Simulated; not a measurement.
# S8Rb8Mn4, r2SCAN: a self-consistent calculation at fixed positions

Program: an electronic-structure code (development build), plane waves with its own PAW datasets. The cell is strained, with displaced atoms. It was generated, and needn't be a real material.

## Input

Lengths are in Å, energies in eV and positions fractional. Keys for the starting density, mixing and convergence are left out.

```yaml
crystal:
  lattice:
    - [-3.85135, -6.686883, 9.450114]
    - [7.26851, 0.136883, -0.068433]
    - [3.730326, 6.813732, 3.192676]
  atoms:
    - { symbol: S, position: [0.054879, 0.294064, 0.850753] }
    - { symbol: S, position: [0.547239, 0.29014, 0.350009] }
    - { symbol: S, position: [0.446322, 0.711958, 0.653133] }
    - { symbol: S, position: [0.945562, 0.712317, 0.152271] }
    - { symbol: S, position: [0.203136, 0.082135, 0.403958] }
    - { symbol: S, position: [0.696107, 0.095044, 0.88969] }
    - { symbol: S, position: [0.29439, 0.917657, 0.097724] }
    - { symbol: S, position: [0.798316, 0.915648, 0.591118] }
    - { symbol: Rb, position: [0.426115, 0.21014, 0.713038] }
    - { symbol: Rb, position: [0.9261, 0.197443, 0.224861] }
    - { symbol: Rb, position: [0.072667, 0.794749, 0.771206] }
    - { symbol: Rb, position: [0.580256, 0.803363, 0.277949] }
    - { symbol: Rb, position: [0.32126, 0.491427, 0.028061] }
    - { symbol: Rb, position: [0.822469, 0.4969, 0.517043] }
    - { symbol: Rb, position: [0.174503, 0.506602, 0.470009] }
    - { symbol: Rb, position: [0.674779, 0.514748, 0.959944] }
    - { symbol: Mn, position: [0.124057, 0.991095, 0.129428] }
    - { symbol: Mn, position: [0.621099, 0.001127, 0.619032] }
    - { symbol: Mn, position: [0.380599, 0.006172, 0.375107] }
    - { symbol: Mn, position: [0.872672, 0.995298, 0.879529] }
kpoints:
  mp_grid: { grid: [2, 3, 3], shift: [0.5, 0.0, 0.0] }
magnetization:
  spin_polarized: false
scf:
  occupations: { method: fermi_dirac, width: 0.1108 }
  lower_state_search: "off"
hamiltonian:
  pseudopotentials: { kind: paw }
  xc: r2scan
total_charge: -2
basis:
  ecutwfc: 500
```

## Result

- Free energy: -49085.2462 eV per cell, -2454.2623 eV per atom (its zero depends on the PAW datasets)
- Energy extrapolated to zero smearing: -49084.7521 eV per cell
- Valence electrons: 182
- k-points at the start of the run: 9
- Spin: not polarised

Electrons near each atom are the smooth valence density's integral over a sphere (radii in Å: S 1.32, Rb 1.40, Mn 1.40). The spheres may overlap, only waves up to 11 Å⁻¹ are summed, and the values aren't ionic charges.

| Atom | Electrons |
|---|---|
| S 1 | 5.31 |
| S 2 | 5.37 |
| S 3 | 5.34 |
| S 4 | 5.35 |
| S 5 | 5.31 |
| S 6 | 5.30 |
| S 7 | 5.31 |
| S 8 | 5.29 |
| Rb 9 | 7.48 |
| Rb 10 | 7.48 |
| Rb 11 | 7.48 |
| Rb 12 | 7.48 |
| Rb 13 | 7.49 |
| Rb 14 | 7.49 |
| Rb 15 | 7.48 |
| Rb 16 | 7.49 |
| Mn 17 | 14.28 |
| Mn 18 | 14.27 |
| Mn 19 | 14.31 |
| Mn 20 | 14.20 |

Long-wave Fourier components of the smooth valence density, as its integral over the cell times exp(-iG·r), in electrons:

| h k l | d, Å | Re | Im |
|---|---|---|---|
| 1 0 0 | 11.345 | -0.64 | 0.30 |
| 0 0 1 | 7.373 | -1.81 | -0.78 |
| 1 0 -1 | 6.709 | 51.1 | 0.89 |
| 1 -1 -1 | 6.492 | 48.6 | 0.89 |
| 0 1 0 | 6.289 | 46.8 | 0.68 |
| 1 -1 0 | 6.149 | 0.26 | -1.35 |
| 0 1 1 | 6.141 | -0.83 | -0.46 |
| 1 0 1 | 5.763 | 1.63 | -1.27 |
| 2 0 0 | 5.673 | 0.26 | -0.75 |
| 2 -1 -1 | 5.236 | -0.50 | -0.61 |
| 1 1 0 | 5.021 | -1.42 | 2.47 |
| 2 0 -1 | 4.904 | -2.11 | 0.35 |
| 2 -1 0 | 4.814 | -0.70 | 0.61 |
| 1 1 1 | 4.722 | 0.94 | 0.16 |

This state isn't known to be the ground state.
